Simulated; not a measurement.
# HgSnCu2S4, PBE: a self-consistent calculation at fixed positions

Program: an electronic-structure code (development build), plane waves with its own PAW datasets. The cell is strained, with displaced atoms. It was generated, and needn't be a real material.

## Input

Lengths are in Å, energies in eV and positions fractional. Keys for the starting density, mixing and convergence are left out.

```yaml
crystal:
  lattice:
    - [-0.00048, 5.375056, -0.015625]
    - [5.368656, -0.00048, 0.006618]
    - [2.677647, 2.702493, -5.246603]
  atoms:
    - { symbol: Hg, position: [0.979172, 0.005925, 0.975503] }
    - { symbol: Sn, position: [0.441172, 0.483521, 0.026705] }
    - { symbol: Cu, position: [0.228839, 0.734701, 0.529884], spin: 1, spin_axis: [0.41317, 0.417, -0.80957] }
    - { symbol: Cu, position: [0.769588, 0.279428, 0.475385], spin: 1, spin_axis: [0.41317, 0.417, -0.80957] }
    - { symbol: S, position: [0.613957, 0.595224, 0.259988] }
    - { symbol: S, position: [0.371081, 0.862965, 0.727041] }
    - { symbol: S, position: [0.13956, 0.14545, 0.263073] }
    - { symbol: S, position: [0.919267, 0.395258, 0.689095] }
kpoints:
  mp_grid: { grid: [4, 4, 4], shift: [0.5, 0.0, 0.5] }
magnetization:
  noncollinear: true
  spin_orbit: false
scf:
  occupations: { method: gaussian, width: 0.1056 }
hamiltonian:
  pseudopotentials: { kind: paw }
  xc: pbe
basis:
  ecutwfc: 420
```

## Result

- Free energy: -36694.7862 eV per cell, -4586.8483 eV per atom (its zero depends on the PAW datasets)
- Energy extrapolated to zero smearing: -36694.7862 eV per cell
- Valence electrons: 96
- k-points at the start of the run: 32
- Spin: spinor wavefunctions, with every site's spin moment under 0.01 μB

Electrons near each atom are the smooth valence density's integral over a sphere (radii in Å: Hg 1.40, Sn 1.40, Cu 1.40, S 1.32). The spheres may overlap, only waves up to 11 Å⁻¹ are summed, and the values aren't ionic charges.

| Atom | Electrons |
|---|---|
| Hg 1 | 18.86 |
| Sn 2 | 12.89 |
| Cu 3 | 19.22 |
| Cu 4 | 19.07 |
| S 5 | 5.65 |
| S 6 | 5.71 |
| S 7 | 5.93 |
| S 8 | 5.78 |

Long-wave Fourier components of the smooth valence density, as its integral over the cell times exp(-iG·r), in electrons:

| h k l | d, Å | Re | Im |
|---|---|---|---|
| 0 0 1 | 5.242 | -9.23 | 0.95 |
| 1 0 1 | 4.794 | 6.15 | 3.24 |
| 0 1 0 | 4.783 | -0.81 | -1.90 |
| 0 1 1 | 4.774 | 3.42 | 3.83 |
| 1 0 0 | 4.772 | 10.7 | -3.27 |
| 1 -1 0 | 3.799 | -8.13 | 3.84 |
| 1 1 1 | 3.798 | -8.24 | 9.43 |
| 1 -1 1 | 3.085 | 49.6 | -5.19 |
| 1 1 2 | 3.079 | 47.9 | 14.4 |
| 1 1 0 | 3.072 | 47.6 | -6.80 |
| 1 -1 -1 | 3.067 | 50.9 | 16.1 |
| 1 0 2 | 2.938 | -2.15 | 5.28 |
| 0 1 -1 | 2.932 | 14.9 | -4.65 |
| 0 1 2 | 2.925 | 9.83 | 5.42 |

This state isn't known to be the ground state.
